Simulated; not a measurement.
# Ga2La, HSE06: a self-consistent calculation at fixed positions

Program: an electronic-structure code (development build), plane waves with its own PAW datasets. The cell is strained, with displaced atoms. It was generated, and needn't be a real material.

## Input

Lengths are in Å, energies in eV and positions fractional. Keys for the starting density, mixing and convergence are left out.

```yaml
crystal:
  lattice:
    - [4.278505, -0.071651, -0.158761]
    - [-2.201305, 3.764933, 0.045171]
    - [-0.162289, -0.040379, 4.435067]
  atoms:
    - { symbol: Ga, position: [0.328, 0.667465, 0.511079] }
    - { symbol: Ga, position: [0.659133, 0.327457, 0.491248] }
    - { symbol: La, position: [0.000984, 0.994598, 0.99893] }
kpoints:
  mp_grid: { grid: [3, 3, 3], shift: [0, 0, 0] }
magnetization:
  spin_polarized: false
scf:
  occupations: { method: fermi_dirac }
hamiltonian:
  pseudopotentials: { kind: paw }
  xc: hse06
basis:
  ecutwfc: 420
```

## Result

The hybrid ran on the mesh above. Its free energy and density were then corrected to a 5×5×4 mesh, by adding the change that a PBE run showed between the two meshes.

- Free energy: -13823.6938 eV per cell, -4607.8979 eV per atom (its zero depends on the PAW datasets)
- Valence electrons: 37
- k-points at the start of the run: 14
- Spin: not polarised

Electrons near each atom are the smooth valence density's integral over a sphere (radii in Å: Ga 1.40, La 1.40). The spheres may overlap, only waves up to 11 Å⁻¹ are summed, and the values aren't ionic charges.

| Atom | Electrons |
|---|---|
| Ga 1 | 12.23 |
| Ga 2 | 12.23 |
| La 3 | 8.12 |

Long-wave Fourier components of the smooth valence density, as the integral over the cell of the density times exp(-iG·r), in electrons:

| h k l | d, Å | Re | Im |
|---|---|---|---|
| 0 0 1 | 4.425 | -15.0 | 0.20 |
| 1 -1 0 | 3.760 | -5.00 | -0.48 |
| 0 1 0 | 3.727 | -4.39 | 0.03 |
| 1 0 0 | 3.650 | -4.93 | -0.45 |
| 1 -1 -1 | 2.947 | 14.0 | 0.15 |
| 1 0 -1 | 2.923 | 11.9 | 0.34 |
| 0 1 -1 | 2.879 | 13.2 | 0.32 |
| 0 1 1 | 2.823 | 11.0 | 0.20 |
| 1 -1 1 | 2.791 | 11.4 | 0.03 |
| 1 0 1 | 2.720 | 12.8 | 0.32 |
| 0 0 2 | 2.213 | 16.7 | -0.18 |
| 1 -2 0 | 2.180 | 16.6 | -0.02 |
| 2 -1 0 | 2.134 | 16.2 | 0.86 |
| 1 1 0 | 2.116 | 16.1 | 0.86 |

This state isn't known to be the ground state.
